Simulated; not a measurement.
# Au4I4, r2SCAN: a self-consistent calculation at fixed positions

Program: an electronic-structure code (development build), plane waves with its own PAW datasets. The cell matches entry 9008986 of the Crystallography Open Database, at 1.031 times its volume per atom.

## Input

Lengths are in Å, energies in eV and positions fractional. Keys for the starting density, mixing and convergence are left out.

```yaml
crystal:
  lattice:
    - [4.39423, 0.0, 0.0]
    - [0.0, 4.39423, 0.0]
    - [0.0, 0.0, 13.869604]
  atoms:
    - { symbol: Au, position: [0.0, 0.0, 0.0] }
    - { symbol: Au, position: [0.5, 0.0, 0.5] }
    - { symbol: Au, position: [0.5, 0.5, 0.0] }
    - { symbol: Au, position: [0.0, 0.5, 0.5] }
    - { symbol: I, position: [0.25, 0.25, 0.153] }
    - { symbol: I, position: [0.25, 0.25, 0.653] }
    - { symbol: I, position: [0.75, 0.75, 0.347] }
    - { symbol: I, position: [0.75, 0.75, 0.847] }
kpoints:
  mp_grid: { grid: [4, 4, 2], shift: [0.5, 0.5, 0.5] }
magnetization:
  spin_polarized: false
scf:
  occupations: { method: fermi_dirac, width: 0.0358 }
  lower_state_search: "off"
hamiltonian:
  pseudopotentials: { kind: paw }
  xc: r2scan
basis:
  ecutwfc: 500
```

## Result

- Free energy: -82766.8070 eV per cell, -10345.8509 eV per atom (its zero depends on the PAW datasets)
- Energy extrapolated to zero smearing: -82766.8070 eV per cell
- Valence electrons: 144
- k-points at the start of the run: 3
- Spin: not polarised

Electrons near each atom are the smooth valence density's integral over a sphere (radii in Å: Au 1.40, I 1.40). The spheres may overlap, only waves up to 11 Å⁻¹ are summed, and the values aren't ionic charges.

| Atom | Electrons |
|---|---|
| Au 1 | 17.81 |
| Au 2 | 17.81 |
| Au 3 | 17.81 |
| Au 4 | 17.81 |
| I 5 | 15.12 |
| I 6 | 15.12 |
| I 7 | 15.12 |
| I 8 | 15.12 |

Long-wave Fourier components of the smooth valence density, as its integral over the cell times exp(-iG·r), in electrons:

| h k l | d, Å | Re | Im |
|---|---|---|---|
| 0 0 2 | 6.935 | 48.0 | 0.00 |
| 0 1 2 | 3.712 | -44.3 | 0.00 |
| 0 1 -2 | 3.712 | 44.3 | 0.00 |
| 1 0 2 | 3.712 | -44.3 | 0.00 |
| 1 0 -2 | 3.712 | 44.3 | 0.00 |
| 0 0 4 | 3.467 | 17.8 | 0.00 |
| 1 1 0 | 3.107 | -41.2 | 0.00 |
| 1 -1 0 | 3.107 | 41.2 | 0.00 |
| 1 1 1 | 3.032 | 47.2 | 0.00 |
| 1 1 -1 | 3.032 | 47.2 | 0.00 |
| 1 -1 1 | 3.032 | 47.2 | 0.00 |
| 1 -1 -1 | 3.032 | 47.2 | 0.00 |
| 1 1 2 | 2.836 | 13.2 | 0.00 |
| 1 1 -2 | 2.836 | 13.2 | 0.00 |

This state isn't known to be the ground state.
